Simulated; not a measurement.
# BaTiB2O6Cl, r2SCAN: a self-consistent calculation at fixed positions

Program: an electronic-structure code (development build), plane waves with its own PAW datasets. The cell is a crystal's, with a point defect. It was generated, and needn't be a real material.

## Input

Lengths are in Å, energies in eV and positions fractional. Keys for the starting density, mixing and convergence are left out.

```yaml
crystal:
  lattice:
    - [2.751144, 4.766174, -0.012124]
    - [-2.753796, 4.767705, -0.004357]
    - [-2.761361, 1.579391, 5.999824]
  atoms:
    - { symbol: Ba, position: [0.000393, 0.999841, 0.995368] }
    - { symbol: Ti, position: [0.502175, 0.996936, 0.494373] }
    - { symbol: B, position: [0.765712, 0.460071, 0.305683] }
    - { symbol: B, position: [0.238269, 0.531391, 0.702882] }
    - { symbol: O, position: [0.085594, 0.27291, 0.290096] }
    - { symbol: O, position: [0.633434, 0.790342, 0.291958] }
    - { symbol: O, position: [0.58762, 0.340084, 0.286443] }
    - { symbol: O, position: [0.935208, 0.710137, 0.709892] }
    - { symbol: O, position: [0.363338, 0.208351, 0.707146] }
    - { symbol: O, position: [0.423251, 0.648577, 0.711462] }
    - { symbol: Cl, position: [0.062226, 0.963806, 0.475957] }
kpoints:
  mp_grid: { grid: [4, 4, 3], shift: [0.0, 0.0, 0.5] }
magnetization:
  spin_polarized: false
scf:
  occupations: { method: fermi_dirac, width: 0.0466 }
  lower_state_search: "off"
hamiltonian:
  pseudopotentials: { kind: paw }
  xc: r2scan
basis:
  ecutwfc: 500
```

## Result

- Free energy: -13279.0159 eV per cell, -1207.1833 eV per atom (its zero depends on the PAW datasets)
- Energy extrapolated to zero smearing: -13279.0010 eV per cell
- Valence electrons: 71
- k-points at the start of the run: 26
- Spin: not polarised

Electrons near each atom are the smooth valence density's integral over a sphere (radii in Å: Ba 1.40, Ti 1.40, B 1.15, O 0.95, Cl 1.28). The spheres may overlap, only waves up to 11 Å⁻¹ are summed, and the values aren't ionic charges.

| Atom | Electrons |
|---|---|
| Ba 1 | 7.24 |
| Ti 2 | 11.00 |
| B 3 | 3.86 |
| B 4 | 4.32 |
| O 5 | 5.85 |
| O 6 | 5.72 |
| O 7 | 5.80 |
| O 8 | 5.78 |
| O 9 | 5.71 |
| O 10 | 5.85 |
| Cl 11 | 7.04 |

Long-wave Fourier components of the smooth valence density, as its integral over the cell times exp(-iG·r), in electrons:

| h k l | d, Å | Re | Im |
|---|---|---|---|
| 0 0 1 | 5.999 | -18.6 | -0.91 |
| 1 1 0 | 4.612 | -4.27 | -0.84 |
| 0 1 1 | 4.610 | -15.1 | -3.03 |
| 1 0 0 | 4.603 | -5.45 | -2.22 |
| 1 0 -1 | 4.219 | 0.23 | 1.79 |
| 0 1 0 | 4.212 | 10.2 | 0.94 |
| 1 1 1 | 4.206 | -0.05 | 0.53 |
| 1 1 -1 | 3.277 | 19.0 | 0.96 |
| 0 1 2 | 3.273 | 24.6 | 3.43 |
| 1 0 1 | 3.265 | 18.9 | 1.49 |
| 0 0 2 | 2.999 | -11.7 | 1.67 |
| 1 0 -2 | 2.878 | 8.38 | -1.43 |
| 0 1 -1 | 2.872 | 2.16 | 0.53 |
| 1 1 2 | 2.868 | 8.37 | -0.01 |

This state isn't known to be the ground state.
